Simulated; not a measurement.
# Mn8In8Ni15, PBE +U: a self-consistent calculation at fixed positions

Program: an electronic-structure code (development build), plane waves with its own PAW datasets. The cell is a crystal's, with a point defect. It was generated, and needn't be a real material.

## Input

Lengths are in Å, energies in eV and positions fractional. Keys for the starting density, mixing and convergence are left out.

```yaml
crystal:
  lattice:
    - [-6.348345, 2.975905, 2.869613]
    - [3.221837, -3.191025, 6.049675]
    - [6.346627, 6.060583, -0.11221]
  atoms:
    - { symbol: Mn, position: [0.25811, 0.336017, 0.564247] }
    - { symbol: Mn, position: [0.241174, 0.365897, 0.088048] }
    - { symbol: Mn, position: [0.239884, 0.877007, 0.301713] }
    - { symbol: Mn, position: [0.27458, 0.870213, 0.849938] }
    - { symbol: Mn, position: [0.794337, 0.141138, 0.20626] }
    - { symbol: Mn, position: [0.765424, 0.153776, 0.667256] }
    - { symbol: Mn, position: [0.76346, 0.611181, 0.977746] }
    - { symbol: Mn, position: [0.708922, 0.630501, 0.41564] }
    - { symbol: In, position: [0.002657, 0.017413, 0.986585] }
    - { symbol: In, position: [0.988216, 0.025074, 0.497085] }
    - { symbol: In, position: [0.998697, 0.525067, 0.749912] }
    - { symbol: In, position: [0.997803, 0.533158, 0.244468] }
    - { symbol: In, position: [0.456101, 0.745131, 0.100697] }
    - { symbol: In, position: [0.472202, 0.726929, 0.60967] }
    - { symbol: In, position: [0.497443, 0.286996, 0.354519] }
    - { symbol: In, position: [0.514566, 0.259855, 0.886148] }
    - { symbol: Ni, position: [0.142836, 0.192362, 0.229167] }
    - { symbol: Ni, position: [0.115195, 0.173857, 0.758346] }
    - { symbol: Ni, position: [0.120037, 0.700431, 0.043046] }
    - { symbol: Ni, position: [0.127575, 0.750606, 0.552763] }
    - { symbol: Ni, position: [0.630487, 0.93949, 0.457067] }
    - { symbol: Ni, position: [0.604037, 0.910846, 0.908987] }
    - { symbol: Ni, position: [0.620152, 0.454226, 0.643376] }
    - { symbol: Ni, position: [0.369364, 0.543964, 0.849576] }
    - { symbol: Ni, position: [0.317658, 0.502042, 0.32063] }
    - { symbol: Ni, position: [0.3649, 0.049565, 0.087153] }
    - { symbol: Ni, position: [0.347762, 0.04316, 0.590045] }
    - { symbol: Ni, position: [0.83892, 0.255286, 0.475139] }
    - { symbol: Ni, position: [0.893055, 0.32683, 0.968049] }
    - { symbol: Ni, position: [0.873876, 0.815282, 0.18527] }
    - { symbol: Ni, position: [0.881374, 0.852515, 0.717597] }
kpoints:
  mp_grid: { grid: [3, 3, 3], shift: [0.0, 0.5, 0.0] }
magnetization:
  spin_polarized: false
scf:
  occupations: { method: fermi_dirac }
  lower_state_search: "off"
hamiltonian:
  pseudopotentials: { kind: paw }
  xc: pbe
  hubbard:
    projectors: all-electron-ortho-atomic
    sites:
      - { species: Mn, l: d, u_eff: 1.31 }
      - { species: Ni, l: d, u_eff: 1.11 }
basis:
  ecutwfc: 420
```

## Result

- Free energy: -163532.1162 eV per cell, -5275.2296 eV per atom (its zero depends on the PAW datasets)
- Energy extrapolated to zero smearing: -163531.1235 eV per cell
- Valence electrons: 494
- k-points at the start of the run: 14
- Spin: not polarised

Electrons near each atom are the smooth valence density's integral over a sphere (radii in Å: Mn 1.40, In 1.40, Ni 1.38). The spheres may overlap, only waves up to 11 Å⁻¹ are summed, and the values aren't ionic charges.

| Atom | Electrons |
|---|---|
| Mn 1 | 14.38 |
| Mn 2 | 15.07 |
| Mn 3 | 14.39 |
| Mn 4 | 14.65 |
| Mn 5 | 14.23 |
| Mn 6 | 14.83 |
| Mn 7 | 14.49 |
| Mn 8 | 14.16 |
| In 9 | 11.90 |
| In 10 | 12.02 |
| In 11 | 11.60 |
| In 12 | 11.78 |
| In 13 | 11.81 |
| In 14 | 11.67 |
| In 15 | 11.85 |
| In 16 | 11.55 |
| Ni 17 | 18.33 |
| Ni 18 | 17.78 |
| Ni 19 | 17.93 |
| Ni 20 | 17.67 |
| Ni 21 | 17.80 |
| Ni 22 | 17.60 |
| Ni 23 | 17.67 |
| Ni 24 | 17.62 |
| Ni 25 | 18.17 |
| Ni 26 | 17.77 |
| Ni 27 | 17.65 |
| Ni 28 | 18.23 |
| Ni 29 | 17.72 |
| Ni 30 | 17.79 |
| Ni 31 | 17.64 |

Eigenvalues of the Hubbard occupation matrices (for one spin):

- Mn 1 3d: 0.49 0.53 0.63 0.64 0.69
- Mn 2 3d: 0.50 0.53 0.57 0.65 0.75
- Mn 3 3d: 0.46 0.55 0.60 0.65 0.71
- Mn 4 3d: 0.45 0.55 0.60 0.67 0.71
- Mn 5 3d: 0.38 0.54 0.64 0.67 0.75
- Mn 6 3d: 0.45 0.51 0.61 0.68 0.73
- Mn 7 3d: 0.43 0.55 0.57 0.69 0.73
- Mn 8 3d: 0.43 0.48 0.59 0.73 0.74
- Ni 17 3d: 0.84 0.85 0.88 0.92 0.94
- Ni 18 3d: 0.85 0.88 0.90 0.90 0.94
- Ni 19 3d: 0.86 0.87 0.88 0.93 0.93
- Ni 20 3d: 0.86 0.88 0.90 0.91 0.92
- Ni 21 3d: 0.85 0.86 0.91 0.91 0.93
- Ni 22 3d: 0.85 0.88 0.89 0.92 0.93
- Ni 23 3d: 0.85 0.87 0.89 0.93 0.94
- Ni 24 3d: 0.86 0.87 0.89 0.92 0.94
- Ni 25 3d: 0.85 0.87 0.89 0.92 0.93
- Ni 26 3d: 0.86 0.87 0.88 0.92 0.93
- Ni 27 3d: 0.85 0.88 0.89 0.90 0.93
- Ni 28 3d: 0.84 0.86 0.87 0.93 0.94
- Ni 29 3d: 0.85 0.87 0.88 0.93 0.93
- Ni 30 3d: 0.84 0.87 0.88 0.92 0.93
- Ni 31 3d: 0.88 0.88 0.89 0.91 0.92

Long-wave Fourier components of the smooth valence density, as its integral over the cell times exp(-iG·r), in electrons:

| h k l | d, Å | Re | Im |
|---|---|---|---|
| 0 0 1 | 8.232 | 0.65 | 9.23 |
| 0 1 0 | 7.355 | 24.8 | 0.74 |
| 1 0 0 | 6.932 | 19.4 | -24.2 |
| 1 0 -1 | 6.535 | 29.3 | -5.39 |
| 1 -1 0 | 5.753 | 8.38 | 13.0 |
| 0 1 -1 | 5.699 | -5.39 | 13.1 |
| 1 -1 -1 | 5.324 | -16.2 | 2.65 |
| 0 1 1 | 5.293 | -7.77 | 17.2 |
| 1 0 1 | 4.578 | -0.53 | -29.5 |
| 1 1 0 | 4.547 | 7.19 | -2.26 |
| 1 1 -1 | 4.540 | -39.9 | -26.6 |
| 1 -1 1 | 4.277 | -5.54 | 0.29 |
| 1 0 -2 | 4.243 | -5.34 | 49.9 |
| 0 0 2 | 4.116 | 19.4 | -22.7 |

This state isn't known to be the ground state.
